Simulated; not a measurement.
# TbO2, PBE +U: a self-consistent calculation at fixed positions

Program: an electronic-structure code (development build), plane waves with its own PAW datasets. The cell is a known structure type with other elements put in, at an estimated volume. It was generated, and needn't be a real material.

## Input

Lengths are in Å, energies in eV and positions fractional. Keys for the starting density, mixing and convergence are left out.

```yaml
crystal:
  lattice:
    - [0.0, 2.61629632, 2.61629632]
    - [2.61629632, 0.0, 2.61629632]
    - [2.61629632, 2.61629632, 0.0]
  atoms:
    - { symbol: Tb, position: [0.0, 0.0, 0.0], spin: 7.0 }
    - { symbol: O, position: [0.25, 0.25, 0.25] }
    - { symbol: O, position: [0.75, 0.75, 0.75] }
kpoints:
  mp_grid: { grid: [6, 6, 6], shift: [0.0, 0.0, 0.0] }
magnetization:
  spin_polarized: true
scf:
  occupations: { method: fermi_dirac, width: 0.0482 }
hamiltonian:
  pseudopotentials: { kind: paw }
  xc: pbe
  hubbard:
    projectors: all-electron-ortho-atomic
    sites: [{ species: Tb, l: f, u_eff: 6.68 }]
basis:
  ecutwfc: 420
```

## Result

- Free energy: -11080.8671 eV per cell, -3693.6224 eV per atom (its zero depends on the PAW datasets)
- Energy extrapolated to zero smearing: -11080.8572 eV per cell
- Valence electrons: 31
- k-points at the start of the run: 16
- Spin: collinear
- Total spin moment of the cell: about 6.8 μB

Electrons near each atom are the smooth valence density's integral over a sphere (radii in Å: Tb 1.40, O 0.95). The spheres may overlap, only waves up to 11 Å⁻¹ are summed, and the values aren't ionic charges. The spin moments are the program's own, from other spheres that don't overlap.

| Atom | Electrons | Spin moment, μB |
|---|---|---|
| Tb 1 | 16.95 | 6.22 |
| O 2 | 5.72 | 0.23 |
| O 3 | 5.72 | 0.23 |

Eigenvalues of the Hubbard occupation matrices (spin up; spin down):

- Tb 1 4f: 1.00 1.00 1.00 1.00 1.00 1.00 1.00; 0.01 0.01 0.01 0.02 0.02 0.02 0.68

Long-wave Fourier components of the smooth valence density, as its integral over the cell times exp(-iG·r), in electrons:

| h k l | d, Å | Re | Im |
|---|---|---|---|
| 0 0 1 | 3.021 | 11.5 | 0.00 |
| 0 1 0 | 3.021 | 11.5 | 0.00 |
| 1 0 0 | 3.021 | 11.5 | 0.00 |
| 1 1 1 | 3.021 | 11.5 | 0.00 |
| 0 1 1 | 2.616 | 1.95 | 0.00 |
| 1 0 1 | 2.616 | 1.95 | 0.00 |
| 1 1 0 | 2.616 | 1.95 | 0.00 |
| 0 1 -1 | 1.850 | 12.1 | 0.00 |
| 1 0 -1 | 1.850 | 12.1 | 0.00 |
| 1 1 2 | 1.850 | 12.1 | 0.00 |
| 1 2 1 | 1.850 | 12.1 | 0.00 |
| 1 -1 0 | 1.850 | 12.1 | 0.00 |
| 2 1 1 | 1.850 | 12.1 | 0.00 |
| 0 1 2 | 1.578 | 5.02 | 0.00 |

This state isn't known to be the ground state. An open f shell has many self-consistent states, and a run often ends in a higher one.
